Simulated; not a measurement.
# Mg3Sb2, a composed functional: a self-consistent calculation at fixed positions

Program: an electronic-structure code (development build), plane waves with its own PAW datasets. The cell is strained, with displaced atoms. It was generated, and needn't be a real material.

## Input

Lengths are in Å, energies in eV and positions fractional. Keys for the starting density, mixing and convergence are left out.

```yaml
crystal:
  lattice:
    - [4.495885, -0.002624, 0.002652]
    - [-2.250215, 3.896132, 0.024391]
    - [0.004193, 0.046947, 7.226756]
  atoms:
    - { symbol: Mg, position: [0.305404, 0.662059, 0.633984] }
    - { symbol: Mg, position: [0.669677, 0.329076, 0.366245] }
    - { symbol: Sb, position: [0.30904, 0.662459, 0.242846] }
    - { symbol: Sb, position: [0.670624, 0.330412, 0.761795] }
    - { symbol: Mg, position: [0.971853, 0.963426, 0.981365] }
kpoints:
  mp_grid: { grid: [3, 3, 2], shift: [0, 0, 0] }
magnetization:
  spin_polarized: false
scf:
  occupations: { method: fermi_dirac, width: 0.0426 }
hamiltonian:
  pseudopotentials: { kind: paw }
  xc:
    exchange: pbe
    correlation: pbe
    exx: { coeff: 0.492, omega: 0.155 }
basis:
  ecutwfc: 420
```

## Result

The hybrid ran on the mesh above. Its free energy and density were then corrected to a 5×5×3 mesh, by adding the change that a PBE run showed between the two meshes.

- Free energy: -18761.7312 eV per cell, -3752.3462 eV per atom (its zero depends on the PAW datasets)
- Valence electrons: 60
- k-points at the start of the run: 10
- Spin: not polarised

Electrons near each atom are the smooth valence density's integral over a sphere (radii in Å: Mg 1.40, Sb 1.40). The spheres may overlap, only waves up to 11 Å⁻¹ are summed, and the values aren't ionic charges.

| Atom | Electrons |
|---|---|
| Mg 1 | 9.00 |
| Mg 2 | 9.01 |
| Sb 3 | 13.34 |
| Sb 4 | 13.36 |
| Mg 5 | 8.64 |

Long-wave Fourier components of the smooth valence density, as its integral over the cell times exp(-iG·r), in electrons:

| h k l | d, Å | Re | Im |
|---|---|---|---|
| 0 0 1 | 7.226 | -1.55 | 1.01 |
| 1 -1 0 | 3.896 | -13.7 | -1.40 |
| 0 1 0 | 3.895 | -11.2 | 1.32 |
| 1 0 0 | 3.892 | -7.91 | 0.29 |
| 0 0 2 | 3.613 | -14.8 | 2.39 |
| 0 1 1 | 3.447 | 18.9 | 2.54 |
| 1 0 1 | 3.437 | 2.76 | 2.37 |
| 1 -1 -1 | 3.437 | 5.19 | -1.47 |
| 1 -1 1 | 3.421 | 19.7 | 0.73 |
| 1 0 -1 | 3.416 | 18.8 | 1.33 |
| 0 1 -1 | 3.410 | 4.26 | 0.62 |
| 0 1 2 | 2.666 | 27.8 | 3.29 |
| 1 0 2 | 2.658 | -0.44 | 1.95 |
| 1 -1 -2 | 2.656 | 3.92 | -1.88 |

This state isn't known to be the ground state.
